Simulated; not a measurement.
# Mg2Si2Ce, HSE06: a self-consistent calculation at fixed positions

Program: an electronic-structure code (development build), plane waves with its own PAW datasets. The cell is strained, with displaced atoms. It was generated, and needn't be a real material.

## Input

Lengths are in Å, energies in eV and positions fractional. Keys for the starting density, mixing and convergence are left out.

```yaml
crystal:
  lattice:
    - [4.012377, -0.008051, 0.09131]
    - [-0.008051, 4.208164, 0.056233]
    - [0.123859, 0.076278, 5.736475]
  atoms:
    - { symbol: Mg, position: [0.972286, 0.504167, 0.503193] }
    - { symbol: Mg, position: [0.47662, 0.010222, 0.509613] }
    - { symbol: Si, position: [0.490226, 0.423816, 0.301095] }
    - { symbol: Si, position: [0.488808, 0.517917, 0.73199] }
    - { symbol: Ce, position: [0.00128, 0.979553, 0.051835] }
kpoints:
  mp_grid: { grid: [3, 3, 2], shift: [0, 0, 0] }
magnetization:
  spin_polarized: false
scf:
  occupations: { method: fermi_dirac, width: 0.0401 }
hamiltonian:
  pseudopotentials: { kind: paw }
  xc: hse06
basis:
  ecutwfc: 420
```

## Result

The hybrid ran on the mesh above. Its free energy and density were then corrected to a 5×4×3 mesh, by adding the change that a PBE run showed between the two meshes.

- Free energy: -11697.4515 eV per cell, -2339.4903 eV per atom (its zero depends on the PAW datasets)
- Valence electrons: 40
- k-points at the start of the run: 10
- Spin: not polarised

Electrons near each atom are the smooth valence density's integral over a sphere (radii in Å: Mg 1.40, Si 1.40, Ce 1.40). The spheres may overlap, only waves up to 11 Å⁻¹ are summed, and the values aren't ionic charges.

| Atom | Electrons |
|---|---|
| Mg 1 | 9.64 |
| Mg 2 | 9.62 |
| Si 3 | 3.71 |
| Si 4 | 3.52 |
| Ce 5 | 9.19 |

Long-wave Fourier components of the smooth valence density, as its integral over the cell times exp(-iG·r), in electrons:

| h k l | d, Å | Re | Im |
|---|---|---|---|
| 0 0 1 | 5.731 | -10.5 | -2.02 |
| 0 1 0 | 4.207 | 2.84 | -0.21 |
| 1 0 0 | 4.009 | 2.58 | -0.12 |
| 0 1 1 | 3.436 | 5.17 | -0.53 |
| 1 0 1 | 3.356 | 5.76 | -2.33 |
| 0 1 -1 | 3.349 | 6.25 | 2.79 |
| 1 0 -1 | 3.219 | 5.30 | 1.74 |
| 1 -1 0 | 2.909 | -7.73 | -3.69 |
| 1 1 0 | 2.896 | -8.01 | -0.66 |
| 0 0 2 | 2.865 | 15.2 | -3.20 |
| 1 1 1 | 2.639 | 16.7 | 0.27 |
| 1 -1 1 | 2.609 | 15.4 | 0.85 |
| 1 -1 -1 | 2.580 | 16.0 | 3.88 |
| 1 1 -1 | 2.533 | 15.2 | 3.18 |

This state isn't known to be the ground state.
